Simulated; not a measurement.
# KCd4P3, Hartree-Fock: a self-consistent calculation at fixed positions

Program: an electronic-structure code (development build), plane waves with its own PAW datasets. The cell matches entry 4326069 of the Crystallography Open Database, at 0.975 times its volume per atom.

## Input

Lengths are in Å, energies in eV and positions fractional. Keys for the starting density, mixing and convergence are left out.

```yaml
crystal:
  lattice:
    - [4.317186, 0.0, 0.0]
    - [-2.158593, 3.738797, 0.0]
    - [-2.158593, 1.246266, 11.695563]
  atoms:
    - { symbol: K, position: [0.5, 0.5, 0.5] }
    - { symbol: Cd, position: [0.09027, 0.90973, 0.27081] }
    - { symbol: Cd, position: [0.90973, 0.09027, 0.72919] }
    - { symbol: Cd, position: [0.30177, 0.69823, 0.90531] }
    - { symbol: Cd, position: [0.69823, 0.30177, 0.09469] }
    - { symbol: P, position: [0.22904, 0.77096, 0.68712] }
    - { symbol: P, position: [0.77096, 0.22904, 0.31288] }
    - { symbol: P, position: [0.0, 0.0, 0.0] }
kpoints:
  mp_grid: { grid: [3, 3, 1], shift: [0, 0, 0] }
magnetization:
  spin_polarized: false
scf:
  occupations: { method: gaussian, width: 0.0202 }
hamiltonian:
  pseudopotentials: { kind: paw }
  xc: hf
total_charge: -2
basis:
  ecutwfc: 420
```

## Result

The hybrid ran on the mesh above. Its free energy and density were then corrected to a 5×5×2 mesh, by adding the change that a PBE run showed between the two meshes.

- Free energy: -36513.5658 eV per cell, -4564.1957 eV per atom (its zero depends on the PAW datasets)
- Valence electrons: 106
- k-points at the start of the run: 4
- Spin: not polarised

Electrons near each atom are the smooth valence density's integral over a sphere (radii in Å: K 1.40, Cd 1.40, P 1.39). The spheres may overlap, only waves up to 11 Å⁻¹ are summed, and the values aren't ionic charges.

| Atom | Electrons |
|---|---|
| K 1 | 7.91 |
| Cd 2 | 18.91 |
| Cd 3 | 18.91 |
| Cd 4 | 18.89 |
| Cd 5 | 18.89 |
| P 6 | 4.79 |
| P 7 | 4.79 |
| P 8 | 4.65 |

Long-wave Fourier components of the smooth valence density, as its integral over the cell times exp(-iG·r), in electrons:

| h k l | d, Å | Re | Im |
|---|---|---|---|
| 0 0 1 | 11.696 | 19.7 | 0.00 |
| 0 0 2 | 5.848 | -15.1 | 0.00 |
| 0 0 3 | 3.898 | 7.61 | 0.00 |
| 0 1 0 | 3.718 | 13.4 | 0.00 |
| 1 -1 -1 | 3.718 | 13.4 | 0.00 |
| 1 0 0 | 3.718 | 13.4 | 0.00 |
| 0 1 1 | 3.657 | -8.03 | 0.00 |
| 1 -1 0 | 3.657 | -8.04 | 0.00 |
| 1 0 -1 | 3.657 | -8.03 | 0.00 |
| 0 1 -1 | 3.439 | 1.14 | 0.00 |
| 1 0 1 | 3.439 | 1.14 | 0.00 |
| 1 -1 -2 | 3.439 | 1.14 | 0.00 |
| 0 1 2 | 3.300 | -56.3 | 0.00 |
| 1 -1 1 | 3.300 | -56.3 | 0.00 |

This state isn't known to be the ground state.
